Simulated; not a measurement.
# S4Ba2Cu2, PBE with spin-orbit coupling: a self-consistent calculation at fixed positions

Program: an electronic-structure code (development build), plane waves with its own PAW datasets. The cell is a known structure type with other elements put in, at an estimated volume. It was generated, and needn't be a real material.

## Input

Lengths are in Å, energies in eV and positions fractional. Keys for the starting density, mixing and convergence are left out.

```yaml
crystal:
  lattice:
    - [4.420377, 0.0, 0.0]
    - [0.0, 4.420377, 0.0]
    - [0.0, 0.0, 8.873683]
  atoms:
    - { symbol: S, position: [0.75, 0.25, 0.5] }
    - { symbol: S, position: [0.25, 0.75, 0.5] }
    - { symbol: S, position: [0.25, 0.25, 0.1528] }
    - { symbol: S, position: [0.75, 0.75, 0.8472] }
    - { symbol: Ba, position: [0.25, 0.25, 0.8048] }
    - { symbol: Ba, position: [0.75, 0.75, 0.1952] }
    - { symbol: Cu, position: [0.25, 0.25, 0.4135], spin: 1, spin_axis: [0.0, 0.0, 1.0] }
    - { symbol: Cu, position: [0.75, 0.75, 0.5865], spin: 1, spin_axis: [0.0, 0.0, 1.0] }
kpoints:
  mp_grid: { grid: [4, 4, 2], shift: [0.5, 0.5, 0.0] }
magnetization:
  noncollinear: true
  spin_orbit: true
scf:
  occupations: { method: fermi_dirac }
hamiltonian:
  pseudopotentials: { kind: paw_fr }
  xc: pbe
basis:
  ecutwfc: 420
```

## Result

- Free energy: -28777.1954 eV per cell, -3597.1494 eV per atom (its zero depends on the PAW datasets)
- Energy extrapolated to zero smearing: -28777.1361 eV per cell
- Valence electrons: 82
- k-points at the start of the run: 6
- Spin: spinor wavefunctions, with every site's spin moment under 0.01 μB

Electrons near each atom are the smooth valence density's integral over a sphere (radii in Å: S 1.32, Ba 1.40, Cu 1.40). The spheres may overlap, only waves up to 11 Å⁻¹ are summed, and the values aren't ionic charges.

| Atom | Electrons |
|---|---|
| S 1 | 5.41 |
| S 2 | 5.41 |
| S 3 | 5.38 |
| S 4 | 5.38 |
| Ba 5 | 7.39 |
| Ba 6 | 7.39 |
| Cu 7 | 18.83 |
| Cu 8 | 18.83 |

Long-wave Fourier components of the smooth valence density, as its integral over the cell times exp(-iG·r), in electrons:

| h k l | d, Å | Re | Im |
|---|---|---|---|
| 0 0 1 | 8.874 | -30.1 | 0.00 |
| 0 0 2 | 4.437 | 11.7 | 0.00 |
| 0 1 1 | 3.957 | -13.3 | 0.00 |
| 0 1 -1 | 3.957 | 13.3 | 0.00 |
| 1 0 1 | 3.957 | -13.3 | 0.00 |
| 1 0 -1 | 3.957 | 13.3 | 0.00 |
| 0 1 2 | 3.131 | 25.4 | 0.00 |
| 0 1 -2 | 3.131 | -25.4 | 0.00 |
| 1 0 2 | 3.131 | 25.4 | 0.00 |
| 1 0 -2 | 3.131 | -25.4 | 0.00 |
| 1 1 0 | 3.126 | -37.0 | 0.00 |
| 1 -1 0 | 3.126 | 37.0 | 0.00 |
| 0 0 3 | 2.958 | -14.1 | 0.00 |
| 1 1 1 | 2.948 | 14.3 | 0.00 |

This state isn't known to be the ground state.
